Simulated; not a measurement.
# Cd2OPS6, a composed functional: a self-consistent calculation at fixed positions

Program: an electronic-structure code (development build), plane waves with its own PAW datasets. The cell is a crystal's, with a point defect. It was generated, and needn't be a real material.

## Input

Lengths are in Å, energies in eV and positions fractional. Keys for the starting density, mixing and convergence are left out.

```yaml
crystal:
  lattice:
    - [3.045411, 5.227484, 0.093495]
    - [-2.919648, 5.154874, 0.119314]
    - [-2.988519, 1.822333, 6.469706]
  atoms:
    - { symbol: Cd, position: [0.378656, 0.307411, 0.995908] }
    - { symbol: Cd, position: [0.674066, 0.647149, 0.002998] }
    - { symbol: O, position: [0.063769, 0.876151, 0.184665] }
    - { symbol: P, position: [0.927729, 0.081064, 0.848611] }
    - { symbol: S, position: [0.811794, 0.072699, 0.290465] }
    - { symbol: S, position: [0.140183, 0.500669, 0.248428] }
    - { symbol: S, position: [0.391021, 0.853879, 0.26194] }
    - { symbol: S, position: [0.232873, 0.856768, 0.748938] }
    - { symbol: S, position: [0.92276, 0.477524, 0.7597] }
    - { symbol: S, position: [0.606358, 0.116908, 0.752898] }
kpoints:
  mp_grid: { grid: [2, 3, 2], shift: [0, 0, 0] }
magnetization:
  spin_polarized: false
scf:
  occupations: { method: fermi_dirac }
hamiltonian:
  pseudopotentials: { kind: paw }
  xc:
    exchange: hjs_pbesol
    correlation: pbesol
    exx: { coeff: 0.332, omega: 0.229 }
basis:
  ecutwfc: 420
```

## Result

The hybrid ran on the mesh above. Its free energy and density were then corrected to a 4×4×3 mesh, by adding the change that a PBEsol run showed between the two meshes.

- Free energy: -23088.5701 eV per cell, -2308.8570 eV per atom (its zero depends on the PAW datasets)
- Valence electrons: 87
- k-points at the start of the run: 8
- Spin: not polarised

Electrons near each atom are the smooth valence density's integral over a sphere (radii in Å: Cd 1.40, O 0.95, P 1.39, S 1.32). The spheres may overlap, only waves up to 11 Å⁻¹ are summed, and the values aren't ionic charges.

| Atom | Electrons |
|---|---|
| Cd 1 | 18.82 |
| Cd 2 | 18.79 |
| O 3 | 5.65 |
| P 4 | 5.31 |
| S 5 | 5.33 |
| S 6 | 5.28 |
| S 7 | 5.16 |
| S 8 | 5.50 |
| S 9 | 5.37 |
| S 10 | 5.61 |

Long-wave Fourier components of the smooth valence density, as its integral over the cell times exp(-iG·r), in electrons:

| h k l | d, Å | Re | Im |
|---|---|---|---|
| 0 0 1 | 6.417 | 39.2 | -1.61 |
| 1 0 0 | 5.059 | -10.3 | 1.01 |
| 0 1 1 | 4.979 | -7.46 | -3.15 |
| 1 1 0 | 4.958 | -5.88 | 3.28 |
| 1 1 1 | 4.646 | -7.53 | -2.32 |
| 1 0 -1 | 4.569 | -11.2 | 4.86 |
| 0 1 0 | 4.466 | -5.98 | 1.19 |
| 1 0 1 | 3.562 | -18.6 | -0.11 |
| 0 1 2 | 3.555 | -14.5 | -4.11 |
| 1 1 -1 | 3.459 | -12.7 | 3.53 |
| 0 0 2 | 3.209 | 7.95 | 0.95 |
| 1 1 2 | 3.154 | -14.8 | -2.03 |
| 1 0 -2 | 3.082 | -18.1 | 6.13 |
| 0 1 -1 | 3.036 | -16.6 | 0.59 |

This state isn't known to be the ground state.
